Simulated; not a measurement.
# CdB2Te4, PBE: a self-consistent calculation at fixed positions

Program: an electronic-structure code (development build), plane waves with its own PAW datasets. The cell is a known structure type with other elements put in, at an estimated volume. It was generated, and needn't be a real material.

## Input

Lengths are in Å, energies in eV and positions fractional. Keys for the starting density, mixing and convergence are left out.

```yaml
crystal:
  lattice:
    - [0.0, 5.896237, 0.0]
    - [5.896237, 0.0, 0.0]
    - [2.948118, 2.948118, -5.714308]
  atoms:
    - { symbol: Cd, position: [0.0, 0.0, 0.0] }
    - { symbol: B, position: [0.75, 0.25, 0.5] }
    - { symbol: B, position: [0.5, 0.5, 0.0] }
    - { symbol: Te, position: [0.395, 0.405, 0.73] }
    - { symbol: Te, position: [0.595, 0.125, 0.27] }
    - { symbol: Te, position: [0.875, 0.865, 0.73] }
    - { symbol: Te, position: [0.135, 0.605, 0.27] }
kpoints:
  mp_grid: { grid: [4, 4, 3], shift: [0.0, 0.0, 0.0] }
magnetization:
  spin_polarized: false
scf:
  occupations: { method: fermi_dirac }
  lower_state_search: "off"
hamiltonian:
  pseudopotentials: { kind: paw }
  xc: pbe
basis:
  ecutwfc: 420
```

## Result

- Free energy: -36483.9864 eV per cell, -5211.9981 eV per atom (its zero depends on the PAW datasets)
- Energy extrapolated to zero smearing: -36483.9859 eV per cell
- Valence electrons: 90
- k-points at the start of the run: 26
- Spin: not polarised

Electrons near each atom are the smooth valence density's integral over a sphere (radii in Å: Cd 1.40, B 1.15, Te 1.40). The spheres may overlap, only waves up to 11 Å⁻¹ are summed, and the values aren't ionic charges.

| Atom | Electrons |
|---|---|
| Cd 1 | 18.92 |
| B 2 | 2.30 |
| B 3 | 2.32 |
| Te 4 | 14.08 |
| Te 5 | 14.07 |
| Te 6 | 14.08 |
| Te 7 | 14.07 |

Long-wave Fourier components of the smooth valence density, as its integral over the cell times exp(-iG·r), in electrons:

| h k l | d, Å | Re | Im |
|---|---|---|---|
| 0 0 1 | 5.714 | 10.8 | 0.00 |
| 0 1 1 | 5.240 | 11.7 | 0.98 |
| 1 0 0 | 5.240 | 11.7 | 0.98 |
| 1 0 1 | 5.240 | 11.7 | -0.98 |
| 0 1 0 | 5.240 | 11.7 | -0.98 |
| 1 1 1 | 4.169 | 16.3 | 0.00 |
| 1 -1 0 | 4.169 | 16.3 | 0.00 |
| 1 1 0 | 3.368 | 17.5 | 40.4 |
| 1 1 2 | 3.368 | 17.5 | -40.4 |
| 1 -1 -1 | 3.368 | 17.5 | -40.4 |
| 1 -1 1 | 3.368 | 17.5 | 40.4 |
| 0 1 2 | 3.200 | 15.7 | -1.94 |
| 0 1 -1 | 3.200 | 15.7 | 1.94 |
| 1 0 2 | 3.200 | 15.7 | 1.94 |

This state isn't known to be the ground state.
